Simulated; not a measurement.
# LiAgSn2Sb2, a composed functional: a self-consistent calculation at fixed positions

Program: an electronic-structure code (development build), plane waves with its own PAW datasets. The cell is a stack of two films. It was generated, and needn't be a real material.

## Input

Lengths are in Å, energies in eV and positions fractional. Keys for the starting density, mixing and convergence are left out.

```yaml
crystal:
  lattice:
    - [3.298953, 0.001354, -0.009967]
    - [0.001354, 3.318467, 0.00114]
    - [-0.034417, 0.003937, 11.411814]
  atoms:
    - { symbol: Li, position: [0.972862, 0.061528, 0.069539] }
    - { symbol: Ag, position: [0.573964, 0.495183, 0.182272] }
    - { symbol: Sn, position: [0.095372, 0.814485, 0.351254] }
    - { symbol: Sn, position: [0.126383, 0.82871, 0.725854] }
    - { symbol: Sb, position: [0.638326, 0.380976, 0.540696] }
    - { symbol: Sb, position: [0.611079, 0.325487, 0.878064] }
kpoints:
  mp_grid: { grid: [6, 5, 2], shift: [0.5, 0.5, 0.0] }
magnetization:
  spin_polarized: false
scf:
  occupations: { method: fermi_dirac }
  lower_state_search: "off"
hamiltonian:
  pseudopotentials: { kind: paw }
  xc:
    exchange: { pbe: { weight: 1.0, kappa: 0.67, mu: 0.1155 } }
    correlation: pbe
basis:
  ecutwfc: 420
```

## Result

- Free energy: -32351.0945 eV per cell, -5391.8491 eV per atom (its zero depends on the PAW datasets)
- Energy extrapolated to zero smearing: -32351.0474 eV per cell
- Valence electrons: 80
- k-points at the start of the run: 30
- Spin: not polarised

Electrons near each atom are the smooth valence density's integral over a sphere (radii in Å: Li 1.40, Ag 1.40, Sn 1.40, Sb 1.40). The spheres may overlap, only waves up to 11 Å⁻¹ are summed, and the values aren't ionic charges.

| Atom | Electrons |
|---|---|
| Li 1 | 2.94 |
| Ag 2 | 18.10 |
| Sn 3 | 12.25 |
| Sn 4 | 12.38 |
| Sb 5 | 13.08 |
| Sb 6 | 13.19 |

Long-wave Fourier components of the smooth valence density, as its integral over the cell times exp(-iG·r), in electrons:

| h k l | d, Å | Re | Im |
|---|---|---|---|
| 0 0 1 | 11.412 | -3.30 | -1.95 |
| 0 0 2 | 5.706 | -12.6 | -0.42 |
| 0 0 3 | 3.804 | -14.5 | 5.34 |
| 0 1 0 | 3.318 | -15.4 | -0.35 |
| 1 0 0 | 3.299 | -10.2 | 8.58 |
| 0 1 1 | 3.187 | 2.63 | 1.37 |
| 0 1 -1 | 3.186 | -8.46 | -14.3 |
| 1 0 -1 | 3.174 | -9.29 | 0.29 |
| 1 0 1 | 3.164 | -5.83 | 7.63 |
| 0 1 2 | 2.869 | -1.78 | -5.33 |
| 0 1 -2 | 2.868 | -0.09 | -23.1 |
| 1 0 -2 | 2.863 | -8.41 | 1.56 |
| 0 0 4 | 2.853 | -6.01 | 3.75 |
| 1 0 2 | 2.849 | 0.77 | 16.5 |

This state isn't known to be the ground state.
